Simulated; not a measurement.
# CH2F, PBE: a self-consistent calculation at fixed positions

Program: an electronic-structure code (development build), plane waves with its own PAW datasets. The system is an isolated atom, molecule or cluster in a periodic box.

## Input

Lengths are in Å, energies in eV and positions fractional. Keys for the starting density, mixing and convergence are left out.

```yaml
crystal:
  lattice:
    - [9.467991, 0.0, 0.0]
    - [0.0, 8.793138, 0.0]
    - [0.0, 0.0, 8.338933]
  atoms:
    - { symbol: C, position: [0.492813974, 0.485756089, 0.45651423], spin: 1.0 }
    - { symbol: H, position: [0.515543892, 0.416788942, 0.557875137] }
    - { symbol: F, position: [0.601029029, 0.583211058, 0.442124863] }
    - { symbol: H, position: [0.398970971, 0.5442888, 0.476861084] }
kpoints:
  mp_grid: { grid: [1, 1, 1], shift: [0.0, 0.0, 0.0] }
magnetization:
  spin_polarized: true
scf:
  occupations: { method: gaussian, width: 0.0129 }
hamiltonian:
  pseudopotentials: { kind: paw }
  xc: pbe
basis:
  ecutwfc: 420
```

## Result

- Free energy: -1088.5088 eV per cell, -272.1272 eV per atom (its zero depends on the PAW datasets)
- Energy extrapolated to zero smearing: -1088.5088 eV per cell
- Valence electrons: 13
- k-points at the start of the run: 1
- Spin: collinear
- Total spin moment of the cell: about 1.0 μB

Electrons near each atom are the smooth valence density's integral over a sphere (radii in Å: C 1.06, H 0.66, F 0.96). The spheres may overlap, only waves up to 11 Å⁻¹ are summed, and the values aren't ionic charges. The spin moments are the program's own, from other spheres that don't overlap.

| Atom | Electrons | Spin moment, μB |
|---|---|---|
| C 1 | 4.67 | 0.15 |
| H 2 | 0.92 | 0.01 |
| F 3 | 6.83 | 0.10 |
| H 4 | 0.94 | 0.01 |

Long-wave Fourier components of the smooth valence density, as its integral over the cell times exp(-iG·r), in electrons:

| h k l | d, Å | Re | Im |
|---|---|---|---|
| 1 0 0 | 9.468 | -10.9 | 3.48 |
| 0 1 0 | 8.793 | -11.3 | 2.87 |
| 0 0 1 | 8.339 | -11.7 | -3.29 |
| 1 1 0 | 6.443 | 7.70 | -4.95 |
| 1 -1 0 | 6.443 | 11.4 | -0.74 |
| 1 0 1 | 6.258 | 11.1 | -0.44 |
| 1 0 -1 | 6.258 | 8.57 | -5.79 |
| 0 1 1 | 6.051 | 11.4 | 0.24 |
| 0 1 -1 | 6.051 | 8.90 | -5.45 |
| 1 1 1 | 5.098 | -8.95 | 2.82 |
| 1 1 -1 | 5.098 | -4.91 | 6.10 |
| 1 -1 1 | 5.098 | -10.3 | -2.37 |
| 1 -1 -1 | 5.098 | -10.2 | 3.64 |
| 2 0 0 | 4.734 | 6.03 | -5.11 |

This state isn't known to be the ground state.
